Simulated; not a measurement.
# Zr2Ir4, r2SCAN: a self-consistent calculation at fixed positions

Program: an electronic-structure code (development build), plane waves with its own PAW datasets. The cell is strained, with displaced atoms. It was generated, and needn't be a real material.

## Input

Lengths are in Å, energies in eV and positions fractional. Keys for the starting density, mixing and convergence are left out.

```yaml
crystal:
  lattice:
    - [-0.032229, 3.576355, 3.571989]
    - [3.577111, -0.027949, 3.567709]
    - [3.530898, 3.525862, 0.018264]
  atoms:
    - { symbol: Zr, position: [0.97776, 0.000169, 0.995198] }
    - { symbol: Zr, position: [0.315861, 0.189931, 0.215723] }
    - { symbol: Ir, position: [0.64236, 0.656284, 0.608844] }
    - { symbol: Ir, position: [0.116639, 0.649791, 0.598438] }
    - { symbol: Ir, position: [0.632931, 0.586283, 0.15731] }
    - { symbol: Ir, position: [0.639434, 0.093763, 0.661493] }
kpoints:
  mp_grid: { grid: [4, 4, 5], shift: [0.0, 0.0, 0.0] }
magnetization:
  spin_polarized: false
scf:
  occupations: { method: fermi_dirac }
  lower_state_search: "off"
hamiltonian:
  pseudopotentials: { kind: paw }
  xc: r2scan
basis:
  ecutwfc: 500
```

## Result

- Free energy: -56186.6894 eV per cell, -9364.4482 eV per atom (its zero depends on the PAW datasets)
- Energy extrapolated to zero smearing: -56186.6099 eV per cell
- Valence electrons: 92
- k-points at the start of the run: 42
- Spin: not polarised

Electrons near each atom are the smooth valence density's integral over a sphere (radii in Å: Zr 1.40, Ir 1.40). The spheres may overlap, only waves up to 11 Å⁻¹ are summed, and the values aren't ionic charges.

| Atom | Electrons |
|---|---|
| Zr 1 | 10.28 |
| Zr 2 | 10.35 |
| Ir 3 | 16.80 |
| Ir 4 | 16.74 |
| Ir 5 | 16.69 |
| Ir 6 | 16.84 |

Long-wave Fourier components of the smooth valence density, as its integral over the cell times exp(-iG·r), in electrons:

| h k l | d, Å | Re | Im |
|---|---|---|---|
| 1 0 0 | 4.150 | -10.5 | 14.4 |
| 0 1 0 | 4.144 | -3.82 | 12.9 |
| 1 1 1 | 4.101 | -10.4 | -9.93 |
| 0 0 1 | 4.072 | -10.1 | 7.90 |
| 0 1 1 | 3.569 | 0.17 | -3.80 |
| 1 0 1 | 3.564 | -3.33 | 2.59 |
| 1 1 0 | 3.561 | -1.35 | 1.90 |
| 1 -1 0 | 2.550 | 8.04 | -3.80 |
| 2 1 1 | 2.527 | 9.13 | -0.30 |
| 1 2 1 | 2.526 | 8.91 | 7.13 |
| 1 0 -1 | 2.516 | 8.15 | -3.13 |
| 0 1 -1 | 2.511 | 9.91 | -11.4 |
| 1 1 2 | 2.495 | 8.16 | 4.28 |
| 0 2 1 | 2.166 | 12.3 | 8.80 |

This state isn't known to be the ground state.
